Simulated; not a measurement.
# Rb2F6Ge, PBE with spin-orbit coupling: a self-consistent calculation at fixed positions

Program: an electronic-structure code (development build), plane waves with its own PAW datasets. The cell matches entry 4124692 of the Crystallography Open Database, at 0.980 times its volume per atom.

## Input

Lengths are in Å, energies in eV and positions fractional. Keys for the starting density, mixing and convergence are left out.

```yaml
crystal:
  lattice:
    - [5.780835, 0.0, 0.0]
    - [-2.890417, 5.006352, 0.0]
    - [0.0, 0.0, 4.757766]
  atoms:
    - { symbol: Rb, position: [0.3333, 0.6667, 0.695] }
    - { symbol: Rb, position: [0.6667, 0.3333, 0.305] }
    - { symbol: F, position: [0.144, 0.856, 0.213] }
    - { symbol: F, position: [0.144, 0.288, 0.213] }
    - { symbol: F, position: [0.712, 0.856, 0.213] }
    - { symbol: F, position: [0.856, 0.144, 0.787] }
    - { symbol: F, position: [0.288, 0.144, 0.787] }
    - { symbol: F, position: [0.856, 0.712, 0.787] }
    - { symbol: Ge, position: [0.0, 0.0, 0.0] }
kpoints:
  mp_grid: { grid: [4, 4, 4], shift: [0.0, 0.0, 0.0] }
magnetization:
  noncollinear: true
  spin_orbit: true
scf:
  occupations: { method: fermi_dirac }
hamiltonian:
  pseudopotentials: { kind: paw_fr }
  xc: pbe
basis:
  ecutwfc: 420
```

## Result

- Free energy: -15688.5388 eV per cell, -1743.1710 eV per atom (its zero depends on the PAW datasets)
- Energy extrapolated to zero smearing: -15688.5388 eV per cell
- Valence electrons: 74
- k-points at the start of the run: 24
- Spin: spinor wavefunctions, with every site's spin moment under 0.01 μB

Electrons near each atom are the smooth valence density's integral over a sphere (radii in Å: Rb 1.40, F 0.96, Ge 1.40). The spheres may overlap, only waves up to 11 Å⁻¹ are summed, and the values aren't ionic charges.

| Atom | Electrons |
|---|---|
| Rb 1 | 7.48 |
| Rb 2 | 7.48 |
| F 3 | 6.78 |
| F 4 | 6.78 |
| F 5 | 6.78 |
| F 6 | 6.78 |
| F 7 | 6.78 |
| F 8 | 6.78 |
| Ge 9 | 16.04 |

Long-wave Fourier components of the smooth valence density, as its integral over the cell times exp(-iG·r), in electrons:

| h k l | d, Å | Re | Im |
|---|---|---|---|
| 1 0 0 | 5.006 | 18.1 | 0.00 |
| 0 1 0 | 5.006 | 18.1 | 0.00 |
| 1 -1 0 | 5.006 | 18.1 | 0.00 |
| 0 0 1 | 4.758 | 16.0 | 0.00 |
| 1 0 1 | 3.449 | 15.5 | 0.00 |
| 1 0 -1 | 3.449 | 13.3 | 0.00 |
| 0 1 1 | 3.449 | 13.3 | 0.00 |
| 0 1 -1 | 3.449 | 15.5 | 0.00 |
| 1 -1 1 | 3.449 | 13.3 | 0.00 |
| 1 -1 -1 | 3.449 | 15.5 | 0.00 |
| 1 1 0 | 2.890 | 8.33 | 0.00 |
| 2 -1 0 | 2.890 | 8.33 | 0.00 |
| 1 -2 0 | 2.890 | 8.33 | 0.00 |
| 2 0 0 | 2.503 | -8.02 | 0.00 |

This state isn't known to be the ground state.
